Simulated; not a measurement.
# BrO2, PBEsol: a self-consistent calculation at fixed positions

Program: an electronic-structure code (development build), plane waves with its own PAW datasets. The cell is a known structure type with other elements put in, then strained and with its atoms displaced. It was generated, and needn't be a real material.

## Input

Lengths are in Å, energies in eV and positions fractional. Keys for the starting density, mixing and convergence are left out.

```yaml
crystal:
  lattice:
    - [-0.063436, 2.927731, 2.948226]
    - [2.871101, -0.003269, 2.888059]
    - [2.909774, 2.906237, -0.041942]
  atoms:
    - { symbol: Br, position: [0.011096, 0.021973, 0.990793] }
    - { symbol: O, position: [0.25293, 0.27016, 0.296053] }
    - { symbol: O, position: [0.786344, 0.772418, 0.767721] }
kpoints:
  mp_grid: { grid: [5, 5, 5], shift: [0.5, 0.5, 0.0] }
magnetization:
  spin_polarized: false
scf:
  occupations: { method: fermi_dirac }
  lower_state_search: "off"
hamiltonian:
  pseudopotentials: { kind: paw }
  xc: pbesol
basis:
  ecutwfc: 420
```

## Result

- Free energy: -3849.0470 eV per cell, -1283.0157 eV per atom (its zero depends on the PAW datasets)
- Energy extrapolated to zero smearing: -3849.0125 eV per cell
- Valence electrons: 19
- k-points at the start of the run: 63
- Spin: not polarised

Electrons near each atom are the smooth valence density's integral over a sphere (radii in Å: Br 1.40, O 0.95). The spheres may overlap, only waves up to 11 Å⁻¹ are summed, and the values aren't ionic charges.

| Atom | Electrons |
|---|---|
| Br 1 | 5.48 |
| O 2 | 5.22 |
| O 3 | 5.22 |

Long-wave Fourier components of the smooth valence density, as its integral over the cell times exp(-iG·r), in electrons:

| h k l | d, Å | Re | Im |
|---|---|---|---|
| 1 0 0 | 3.435 | 4.16 | -0.35 |
| 0 0 1 | 3.401 | 2.36 | 0.30 |
| 0 1 0 | 3.342 | 3.13 | -0.43 |
| 1 1 1 | 3.337 | 2.85 | -0.42 |
| 1 1 0 | 2.938 | -5.73 | 1.64 |
| 0 1 1 | 2.921 | -5.52 | 2.58 |
| 1 0 1 | 2.918 | -5.57 | 2.67 |
| 1 0 -1 | 2.108 | 6.93 | 0.35 |
| 2 1 1 | 2.077 | 5.84 | -3.47 |
| 1 -1 0 | 2.073 | 6.79 | 0.12 |
| 0 1 -1 | 2.064 | 6.84 | 0.23 |
| 1 1 2 | 2.056 | 5.61 | -3.74 |
| 1 2 1 | 2.036 | 5.70 | -3.53 |
| 2 1 0 | 1.791 | -0.65 | 0.30 |

This state isn't known to be the ground state.
